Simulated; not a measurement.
# LuPt3, PBE: a self-consistent calculation at fixed positions

Program: an electronic-structure code (development build), plane waves with its own PAW datasets. The cell is a known structure type with other elements put in, then strained and with its atoms displaced. It was generated, and needn't be a real material.

## Input

Lengths are in Å, energies in eV and positions fractional. Keys for the starting density, mixing and convergence are left out.

```yaml
crystal:
  lattice:
    - [4.109993, -0.036184, -0.014315]
    - [-0.036184, 4.138102, -0.0016]
    - [-0.014315, -0.0016, 4.234072]
  atoms:
    - { symbol: Lu, position: [0.018371, 0.991982, 0.060433] }
    - { symbol: Pt, position: [0.029307, 0.481582, 0.526638] }
    - { symbol: Pt, position: [0.480982, 0.011374, 0.437465] }
    - { symbol: Pt, position: [0.491917, 0.553418, 0.078766] }
kpoints:
  mp_grid: { grid: [5, 4, 4], shift: [0.5, 0.0, 0.0] }
magnetization:
  spin_polarized: false
scf:
  occupations: { method: fermi_dirac }
  lower_state_search: "off"
hamiltonian:
  pseudopotentials: { kind: paw }
  xc: pbe
basis:
  ecutwfc: 420
```

## Result

- Free energy: -52303.6506 eV per cell, -13075.9127 eV per atom (its zero depends on the PAW datasets)
- Energy extrapolated to zero smearing: -52303.6032 eV per cell
- Valence electrons: 79
- k-points at the start of the run: 42
- Spin: not polarised

Electrons near each atom are the smooth valence density's integral over a sphere (radii in Å: Lu 1.40, Pt 1.40). The spheres may overlap, only waves up to 11 Å⁻¹ are summed, and the values aren't ionic charges.

| Atom | Electrons |
|---|---|
| Lu 1 | 23.24 |
| Pt 2 | 16.96 |
| Pt 3 | 17.21 |
| Pt 4 | 17.13 |

Long-wave Fourier components of the smooth valence density, as its integral over the cell times exp(-iG·r), in electrons:

| h k l | d, Å | Re | Im |
|---|---|---|---|
| 0 0 1 | 4.234 | 4.56 | -17.1 |
| 0 1 0 | 4.138 | 7.19 | 2.98 |
| 1 0 0 | 4.109 | 6.17 | -7.13 |
| 0 1 -1 | 2.961 | 5.65 | 13.3 |
| 1 0 -1 | 2.959 | 6.91 | -3.81 |
| 0 1 1 | 2.958 | 9.47 | -1.59 |
| 1 -1 0 | 2.942 | 5.97 | 2.34 |
| 1 0 1 | 2.939 | 4.58 | 5.36 |
| 1 1 0 | 2.890 | 5.91 | -3.87 |
| 1 -1 -1 | 2.421 | 36.7 | 6.87 |
| 1 -1 1 | 2.411 | 35.7 | -7.71 |
| 1 1 -1 | 2.393 | 38.5 | 4.28 |
| 1 1 1 | 2.381 | 34.8 | -10.5 |
| 0 0 2 | 2.117 | 25.0 | -12.3 |

This state isn't known to be the ground state.
